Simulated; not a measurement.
# In2Li2O4, a composed functional: a self-consistent calculation at fixed positions

Program: an electronic-structure code (development build), plane waves with its own PAW datasets. The cell is strained, with displaced atoms. It was generated, and needn't be a real material.

## Input

Lengths are in Å, energies in eV and positions fractional. Keys for the starting density, mixing and convergence are left out.

```yaml
crystal:
  lattice:
    - [0.076997, 4.15711, 0.055335]
    - [4.297982, 0.076997, 0.102315]
    - [2.078257, 2.057977, -5.000265]
  atoms:
    - { symbol: In, position: [0.033678, 0.029351, 0.002264] }
    - { symbol: In, position: [0.761231, 0.222851, 0.528562] }
    - { symbol: Li, position: [0.551973, 0.522529, 0.9493] }
    - { symbol: Li, position: [0.237161, 0.780945, 0.509694] }
    - { symbol: O, position: [0.218228, 0.232719, 0.485869] }
    - { symbol: O, position: [0.961661, 0.474708, 0.98448] }
    - { symbol: O, position: [0.464048, 0.972126, 0.002786] }
    - { symbol: O, position: [0.718067, 0.726981, 0.46496] }
kpoints:
  mp_grid: { grid: [5, 5, 4], shift: [0.5, 0.0, 0.0] }
magnetization:
  spin_polarized: false
scf:
  occupations: { method: cold, width: 0.1071 }
  lower_state_search: "off"
hamiltonian:
  pseudopotentials: { kind: paw }
  xc: { exchange: r2scan, correlation: pbe }
basis:
  ecutwfc: 500
```

## Result

- Free energy: -13909.7562 eV per cell, -1738.7195 eV per atom (its zero depends on the PAW datasets)
- Energy extrapolated to zero smearing: -13909.7562 eV per cell
- Valence electrons: 56
- k-points at the start of the run: 51
- Spin: not polarised

Electrons near each atom are the smooth valence density's integral over a sphere (radii in Å: In 1.40, Li 1.40, O 0.95). The spheres may overlap, only waves up to 11 Å⁻¹ are summed, and the values aren't ionic charges.

| Atom | Electrons |
|---|---|
| In 1 | 12.10 |
| In 2 | 11.82 |
| Li 3 | 3.52 |
| Li 4 | 3.41 |
| O 5 | 5.80 |
| O 6 | 5.77 |
| O 7 | 5.82 |
| O 8 | 5.71 |

Long-wave Fourier components of the smooth valence density, as the integral over the cell of the density times exp(-iG·r), in electrons:

| h k l | d, Å | Re | Im |
|---|---|---|---|
| 0 0 1 | 5.074 | 0.19 | 1.29 |
| 0 1 0 | 4.018 | 8.58 | -8.19 |
| 0 1 1 | 3.892 | 7.16 | 4.50 |
| 1 0 0 | 3.877 | 7.54 | 5.68 |
| 1 0 1 | 3.813 | 4.79 | -7.50 |
| 1 1 1 | 3.040 | -0.78 | -2.07 |
| 1 -1 0 | 2.933 | 0.22 | 0.79 |
| 0 1 -1 | 2.716 | 2.03 | 4.83 |
| 1 1 0 | 2.666 | 0.55 | -8.96 |
| 1 0 -1 | 2.654 | 5.21 | -5.65 |
| 0 1 2 | 2.601 | 3.33 | -8.43 |
| 1 0 2 | 2.593 | 6.23 | 2.57 |
| 1 -1 1 | 2.555 | -0.12 | -5.05 |
| 1 1 2 | 2.553 | 2.04 | -13.0 |

This state isn't known to be the ground state.
